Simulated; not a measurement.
# Cr2Na4O8, PBE: a self-consistent calculation at fixed positions

Program: an electronic-structure code (development build), plane waves with its own PAW datasets. The cell is disordered. It was generated, and needn't be a real material.

## Input

Lengths are in Å, energies in eV and positions fractional. Keys for the starting density, mixing and convergence are left out.

```yaml
crystal:
  lattice:
    - [5.025314, -0.188808, -0.450135]
    - [-0.435343, 6.162945, -1.838275]
    - [0.784361, -0.365635, 5.887742]
  atoms:
    - { symbol: Cr, position: [0.492347, 0.02288, 0.416829] }
    - { symbol: Cr, position: [0.942815, 0.5272, 0.726619] }
    - { symbol: Na, position: [0.427121, 0.719027, 0.948452] }
    - { symbol: Na, position: [0.080103, 0.958344, 0.72888] }
    - { symbol: Na, position: [0.583402, 0.266925, 0.90503] }
    - { symbol: Na, position: [0.161699, 0.28836, 0.278115] }
    - { symbol: O, position: [0.1331, 0.345813, 0.912176] }
    - { symbol: O, position: [0.547258, 0.661227, 0.303163] }
    - { symbol: O, position: [0.901276, 0.97165, 0.286489] }
    - { symbol: O, position: [0.910604, 0.51843, 0.145893] }
    - { symbol: O, position: [0.078322, 0.763979, 0.308577] }
    - { symbol: O, position: [0.615791, 0.887289, 0.680846] }
    - { symbol: O, position: [0.761056, 0.014059, 0.050809] }
    - { symbol: O, position: [0.612735, 0.603474, 0.554495] }
kpoints:
  mp_grid: { grid: [4, 3, 3], shift: [0.5, 0.5, 0.0] }
magnetization:
  spin_polarized: false
scf:
  occupations: { method: fermi_dirac }
  lower_state_search: "off"
hamiltonian:
  pseudopotentials: { kind: paw }
  xc: pbe
basis:
  ecutwfc: 420
```

## Result

- Free energy: -17215.9474 eV per cell, -1229.7105 eV per atom (its zero depends on the PAW datasets)
- Energy extrapolated to zero smearing: -17215.6338 eV per cell
- Valence electrons: 112
- k-points at the start of the run: 18
- Spin: not polarised

Electrons near each atom are the smooth valence density's integral over a sphere (radii in Å: Cr 1.40, Na 1.40, O 0.95). The spheres may overlap, only waves up to 11 Å⁻¹ are summed, and the values aren't ionic charges.

| Atom | Electrons |
|---|---|
| Cr 1 | 12.94 |
| Cr 2 | 12.92 |
| Na 3 | 8.47 |
| Na 4 | 8.46 |
| Na 5 | 8.48 |
| Na 6 | 8.40 |
| O 7 | 5.48 |
| O 8 | 5.39 |
| O 9 | 5.42 |
| O 10 | 5.34 |
| O 11 | 5.38 |
| O 12 | 5.47 |
| O 13 | 5.44 |
| O 14 | 5.42 |

Long-wave Fourier components of the smooth valence density, as its integral over the cell times exp(-iG·r), in electrons:

| h k l | d, Å | Re | Im |
|---|---|---|---|
| 0 1 0 | 6.026 | 3.19 | 8.18 |
| 0 0 1 | 5.574 | 0.23 | 1.15 |
| 0 1 -1 | 5.062 | -8.48 | -0.45 |
| 1 0 0 | 5.033 | 0.79 | 7.21 |
| 1 -1 0 | 3.994 | -6.61 | 5.78 |
| 1 0 1 | 3.772 | 0.55 | 2.28 |
| 1 1 0 | 3.743 | -17.0 | -4.56 |
| 1 -1 1 | 3.707 | 6.32 | 1.60 |
| 1 0 -1 | 3.700 | 8.58 | -2.35 |
| 0 1 1 | 3.526 | -10.4 | -15.0 |
| 1 1 -1 | 3.445 | 6.28 | 3.67 |
| 0 2 -1 | 3.147 | -9.30 | -2.11 |
| 0 2 0 | 3.013 | 11.7 | 0.57 |
| 0 1 -2 | 2.950 | -4.31 | -10.3 |

This state isn't known to be the ground state.
